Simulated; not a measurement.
# KF3Co, a composed functional: a self-consistent calculation at fixed positions

Program: an electronic-structure code (development build), plane waves with its own PAW datasets. The cell matches entry 2310428 of the Crystallography Open Database, at 1.030 times its volume per atom.

## Input

Lengths are in Å, energies in eV and positions fractional. Keys for the starting density, mixing and convergence are left out.

```yaml
crystal:
  lattice:
    - [4.110765, 0.0, 0.0]
    - [0.0, 4.110765, 0.0]
    - [0.0, 0.0, 4.110765]
  atoms:
    - { symbol: K, position: [0.0, 0.0, 0.0] }
    - { symbol: F, position: [0.0, 0.5, 0.5] }
    - { symbol: F, position: [0.5, 0.0, 0.5] }
    - { symbol: F, position: [0.5, 0.5, 0.0] }
    - { symbol: Co, position: [0.5, 0.5, 0.5] }
kpoints:
  mp_grid: { grid: [5, 5, 5], shift: [0.0, 0.0, 0.0] }
magnetization:
  spin_polarized: false
scf:
  occupations: { method: fermi_dirac, width: 0.0235 }
  lower_state_search: "off"
hamiltonian:
  pseudopotentials: { kind: paw }
  xc: { exchange: { b88: 0.44, rpw86: 0.56 }, correlation: pbe }
basis:
  ecutwfc: 420
```

## Result

- Free energy: -9134.4951 eV per cell, -1826.8990 eV per atom (its zero depends on the PAW datasets)
- Energy extrapolated to zero smearing: -9134.4933 eV per cell
- Valence electrons: 47
- k-points at the start of the run: 10
- Spin: not polarised

Electrons near each atom are the smooth valence density's integral over a sphere (radii in Å: K 1.40, F 0.96, Co 1.39). The spheres may overlap, only waves up to 11 Å⁻¹ are summed, and the values aren't ionic charges.

| Atom | Electrons |
|---|---|
| K 1 | 7.82 |
| F 2 | 6.68 |
| F 3 | 6.68 |
| F 4 | 6.68 |
| Co 5 | 16.48 |

Long-wave Fourier components of the smooth valence density, as its integral over the cell times exp(-iG·r), in electrons:

| h k l | d, Å | Re | Im |
|---|---|---|---|
| 0 0 1 | 4.111 | -13.9 | 0.00 |
| 0 1 0 | 4.111 | -13.9 | 0.00 |
| 1 0 0 | 4.111 | -13.9 | 0.00 |
| 0 1 1 | 2.907 | 11.8 | 0.00 |
| 0 1 -1 | 2.907 | 11.8 | 0.00 |
| 1 0 1 | 2.907 | 11.8 | 0.00 |
| 1 0 -1 | 2.907 | 11.8 | 0.00 |
| 1 1 0 | 2.907 | 11.8 | 0.00 |
| 1 -1 0 | 2.907 | 11.8 | 0.00 |
| 1 1 1 | 2.373 | 7.01 | 0.00 |
| 1 1 -1 | 2.373 | 7.01 | 0.00 |
| 1 -1 1 | 2.373 | 7.01 | 0.00 |
| 1 -1 -1 | 2.373 | 7.01 | 0.00 |
| 0 0 2 | 2.055 | 25.2 | 0.00 |

This state isn't known to be the ground state.
